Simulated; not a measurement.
# Ho2O2Se, r2SCAN: a self-consistent calculation at fixed positions

Program: an electronic-structure code (development build), plane waves with its own PAW datasets. The cell is a known structure type with other elements put in, at an estimated volume. It was generated, and needn't be a real material.

## Input

Lengths are in Å, energies in eV and positions fractional. Keys for the starting density, mixing and convergence are left out.

```yaml
crystal:
  lattice:
    - [1.94459184, 3.36812776, 0.0]
    - [-1.94459184, 3.36812776, 0.0]
    - [0.0, 0.0, 6.80750377]
  atoms:
    - { symbol: Ho, position: [0.3333, 0.3334, 0.29], spin: 4.0 }
    - { symbol: Ho, position: [0.6667, 0.6666, 0.71], spin: 4.0 }
    - { symbol: O, position: [0.3333, 0.3334, 0.62] }
    - { symbol: O, position: [0.6667, 0.6666, 0.38] }
    - { symbol: Se, position: [0.0, 0.0, 0.0] }
kpoints:
  mp_grid: { grid: [5, 5, 3], shift: [0.0, 0.0, 0.5] }
magnetization:
  spin_polarized: true
  magnetic_field: -44.11
scf:
  occupations: { method: fermi_dirac }
hamiltonian:
  pseudopotentials: { kind: paw }
  xc: r2scan
basis:
  ecutwfc: 500
```

## Result

- Free energy: -29290.8279 eV per cell, -5858.1656 eV per atom (its zero depends on the PAW datasets)
- Energy extrapolated to zero smearing: -29290.8276 eV per cell
- Valence electrons: 70
- k-points at the start of the run: 38 (the crystal's symmetry wasn't imposed)
- Spin: collinear
- Total spin moment of the cell: about -8.0 μB

Electrons near each atom are the smooth valence density's integral over a sphere (radii in Å: Ho 1.40, O 0.95, Se 1.40). The spheres may overlap, only waves up to 11 Å⁻¹ are summed, and the values aren't ionic charges. The spin moments are the program's own, from other spheres that don't overlap.

| Atom | Electrons | Spin moment, μB |
|---|---|---|
| Ho 1 | 18.80 | -3.93 |
| Ho 2 | 18.80 | -3.93 |
| O 3 | 5.73 | 0.00 |
| O 4 | 5.73 | 0.00 |
| Se 5 | 15.24 | -0.01 |

Long-wave Fourier components of the smooth valence density, as its integral over the cell times exp(-iG·r), in electrons:

| h k l | d, Å | Re | Im |
|---|---|---|---|
| 0 0 1 | 6.808 | -2.89 | 0.00 |
| 0 0 2 | 3.404 | -12.9 | 0.00 |
| 0 1 0 | 3.368 | -7.64 | 0.00 |
| 1 0 0 | 3.368 | -7.62 | 0.00 |
| 1 1 0 | 3.368 | -7.62 | 0.00 |
| 0 1 1 | 3.019 | 0.66 | 0.00 |
| 0 1 -1 | 3.019 | 34.9 | 0.00 |
| 1 0 1 | 3.019 | 0.65 | 0.00 |
| 1 0 -1 | 3.019 | 34.9 | 0.00 |
| 1 1 1 | 3.019 | 34.9 | 0.00 |
| 1 1 -1 | 3.019 | 0.65 | 0.00 |
| 0 1 2 | 2.394 | 21.6 | 0.00 |
| 0 1 -2 | 2.394 | 16.0 | 0.00 |
| 1 0 2 | 2.394 | 21.6 | 0.00 |

This state isn't known to be the ground state. An open f shell has many self-consistent states, and a run often ends in a higher one.
